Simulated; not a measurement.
# O3BaCr, HSE06: a self-consistent calculation at fixed positions

Program: an electronic-structure code (development build), plane waves with its own PAW datasets. The cell is a known structure type with other elements put in, at an estimated volume. It was generated, and needn't be a real material.

## Input

Lengths are in Å, energies in eV and positions fractional. Keys for the starting density, mixing and convergence are left out.

```yaml
crystal:
  lattice:
    - [4.075101, 0.0, 0.0]
    - [0.0, 4.075101, 0.0]
    - [0.0, 0.0, 4.075101]
  atoms:
    - { symbol: O, position: [0.0, 0.5, 0.5] }
    - { symbol: O, position: [0.5, 0.0, 0.5] }
    - { symbol: O, position: [0.5, 0.5, 0.0] }
    - { symbol: Ba, position: [0.0, 0.0, 0.0] }
    - { symbol: Cr, position: [0.5, 0.5, 0.5], spin: 3.0 }
kpoints:
  mp_grid: { grid: [3, 3, 3], shift: [0, 0, 0] }
magnetization:
  spin_polarized: true
scf:
  occupations: { method: fermi_dirac }
hamiltonian:
  pseudopotentials: { kind: paw }
  xc: hse06
basis:
  ecutwfc: 420
```

## Result

The hybrid ran on the mesh above. Its free energy and density were then corrected to a 5×5×5 mesh, by adding the change that a PBE run showed between the two meshes.

- Free energy: -11036.0846 eV per cell, -2207.2169 eV per atom (its zero depends on the PAW datasets)
- Valence electrons: 42
- Spin: collinear
- Total spin moment of the cell: about 2.0 μB

Electrons near each atom are the smooth valence density's integral over a sphere (radii in Å: O 0.95, Ba 1.40, Cr 1.40). The spheres may overlap, only waves up to 11 Å⁻¹ are summed, and the values aren't ionic charges. The spin moments are the program's own, from other spheres that don't overlap.

| Atom | Electrons | Spin moment, μB |
|---|---|---|
| O 1 | 5.65 | -0.08 |
| O 2 | 5.65 | -0.08 |
| O 3 | 5.65 | -0.08 |
| Ba 4 | 7.38 | 0.00 |
| Cr 5 | 13.52 | 1.97 |

Long-wave Fourier components of the smooth valence density, as the integral over the cell of the density times exp(-iG·r), in electrons:

| h k l | d, Å | Re | Im |
|---|---|---|---|
| 0 0 1 | 4.075 | -10.6 | 0.00 |
| 0 1 0 | 4.075 | -10.6 | 0.00 |
| 1 0 0 | 4.075 | -10.6 | 0.00 |
| 0 1 1 | 2.881 | 7.65 | 0.00 |
| 0 1 -1 | 2.881 | 7.59 | 0.00 |
| 1 0 1 | 2.881 | 7.59 | 0.00 |
| 1 0 -1 | 2.881 | 7.65 | 0.00 |
| 1 1 0 | 2.881 | 7.59 | 0.00 |
| 1 -1 0 | 2.881 | 7.65 | 0.00 |
| 1 1 1 | 2.353 | 5.33 | 0.00 |
| 1 1 -1 | 2.353 | 5.33 | 0.00 |
| 1 -1 1 | 2.353 | 5.33 | 0.00 |
| 1 -1 -1 | 2.353 | 5.36 | 0.00 |
| 0 0 2 | 2.038 | 16.9 | 0.00 |

This state isn't known to be the ground state. The atoms' spin moments are those before the correction to the finer mesh. A hybrid can settle in a wrong state on a partly filled d or f shell, so these values are doubtful.
